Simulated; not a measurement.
# In, Hartree-Fock: a self-consistent calculation at fixed positions

Program: an electronic-structure code (development build), plane waves with its own PAW datasets. The system is an isolated atom, molecule or cluster in a periodic box.

## Input

Lengths are in Å, energies in eV and positions fractional. Keys for the starting density, mixing and convergence are left out.

```yaml
crystal:
  lattice:
    - [8.275145, 0.0, 0.0]
    - [0.0, 8.275145, 0.0]
    - [0.0, 0.0, 8.275145]
  atoms:
    - { symbol: In, position: [0.5, 0.5, 0.5], spin: 2.0 }
kpoints:
  mp_grid: { grid: [1, 1, 1], shift: [0, 0, 0] }
magnetization:
  spin_polarized: true
scf:
  occupations: { method: fermi_dirac }
hamiltonian:
  pseudopotentials: { kind: paw }
  xc: hf
basis:
  ecutwfc: 420
total_charge: -1
```

## Result

- Free energy: -5539.3257 eV per cell, -5539.3257 eV per atom (its zero depends on the PAW datasets)
- Energy extrapolated to zero smearing: -5539.3257 eV per cell
- Valence electrons: 14
- k-points at the start of the run: 1
- Spin: collinear
- Total spin moment of the cell: about 2.0 μB

Electrons near each atom are the smooth valence density's integral over a sphere (radii in Å: In 1.40). The spheres may overlap, only waves up to 11 Å⁻¹ are summed, and the values aren't ionic charges. The spin moments are the program's own, from other spheres that don't overlap.

| Atom | Electrons | Spin moment, μB |
|---|---|---|
| In 1 | 11.22 | 1.89 |

Long-wave Fourier components of the smooth valence density, as its integral over the cell times exp(-iG·r), in electrons:

| h k l | d, Å | Re | Im |
|---|---|---|---|
| 0 0 1 | 8.275 | -12.3 | 0.00 |
| 0 1 0 | 8.275 | -12.3 | 0.00 |
| 1 0 0 | 8.275 | -12.3 | 0.00 |
| 0 1 1 | 5.851 | 10.9 | 0.00 |
| 0 1 -1 | 5.851 | 11.3 | 0.00 |
| 1 0 1 | 5.851 | 10.9 | 0.00 |
| 1 0 -1 | 5.851 | 11.3 | 0.00 |
| 1 1 0 | 5.851 | 11.3 | 0.00 |
| 1 -1 0 | 5.851 | 10.9 | 0.00 |
| 1 1 1 | 4.778 | -9.99 | 0.00 |
| 1 1 -1 | 4.778 | -10.6 | 0.00 |
| 1 -1 1 | 4.778 | -9.99 | 0.00 |
| 1 -1 -1 | 4.778 | -9.99 | 0.00 |
| 0 0 2 | 4.138 | 9.33 | 0.00 |

A later search on this cell and these settings reached a state 12 meV per atom lower, so the state above isn't the ground state.
